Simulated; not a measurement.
# Ce2BiH2, r2SCAN: a self-consistent calculation at fixed positions

Program: an electronic-structure code (development build), plane waves with its own PAW datasets. The cell is a known structure type with other elements put in, at an estimated volume. It was generated, and needn't be a real material.

## Input

Lengths are in Å, energies in eV and positions fractional. Keys for the starting density, mixing and convergence are left out.

```yaml
crystal:
  lattice:
    - [0.0, 3.969436, 0.0]
    - [3.969436, 0.0, 0.0]
    - [1.984718, 1.984718, -6.758077]
  atoms:
    - { symbol: Ce, position: [0.344, 0.344, 0.312] }
    - { symbol: Ce, position: [0.656, 0.656, 0.688] }
    - { symbol: Bi, position: [0.0, 0.0, 0.0] }
    - { symbol: H, position: [0.25, 0.75, 0.5] }
    - { symbol: H, position: [0.75, 0.25, 0.5] }
kpoints:
  mp_grid: { grid: [5, 5, 3], shift: [0.5, 0.5, 0.5] }
magnetization:
  spin_polarized: false
scf:
  occupations: { method: fermi_dirac }
  lower_state_search: standard
hamiltonian:
  pseudopotentials: { kind: paw }
  xc: r2scan
basis:
  ecutwfc: 500
```

## Result

- Free energy: -25625.5444 eV per cell, -5125.1089 eV per atom (its zero depends on the PAW datasets)
- Energy extrapolated to zero smearing: -25625.3015 eV per cell
- Valence electrons: 41
- k-points at the start of the run: 24
- Spin: not polarised

Electrons near each atom are the smooth valence density's integral over a sphere (radii in Å: Ce 1.40, Bi 1.40, H 0.66). The spheres may overlap, only waves up to 11 Å⁻¹ are summed, and the values aren't ionic charges.

| Atom | Electrons |
|---|---|
| Ce 1 | 9.27 |
| Ce 2 | 9.27 |
| Bi 3 | 12.96 |
| H 4 | 0.69 |
| H 5 | 0.69 |

Long-wave Fourier components of the smooth valence density, as its integral over the cell times exp(-iG·r), in electrons:

| h k l | d, Å | Re | Im |
|---|---|---|---|
| 0 0 1 | 6.758 | 3.84 | 0.00 |
| 0 1 0 | 3.809 | 2.92 | 0.00 |
| 0 1 1 | 3.809 | 2.92 | 0.00 |
| 1 0 0 | 3.809 | 2.92 | 0.00 |
| 1 0 1 | 3.809 | 2.92 | 0.00 |
| 0 0 2 | 3.379 | 2.90 | 0.00 |
| 0 1 2 | 2.978 | 16.6 | 0.00 |
| 0 1 -1 | 2.978 | 16.6 | 0.00 |
| 1 0 2 | 2.978 | 16.6 | 0.00 |
| 1 0 -1 | 2.978 | 16.6 | 0.00 |
| 1 1 1 | 2.807 | 14.0 | 0.00 |
| 1 -1 0 | 2.807 | 14.0 | 0.00 |
| 1 1 0 | 2.592 | 5.25 | 0.00 |
| 1 1 2 | 2.592 | 5.25 | 0.00 |

This state isn't known to be the ground state.
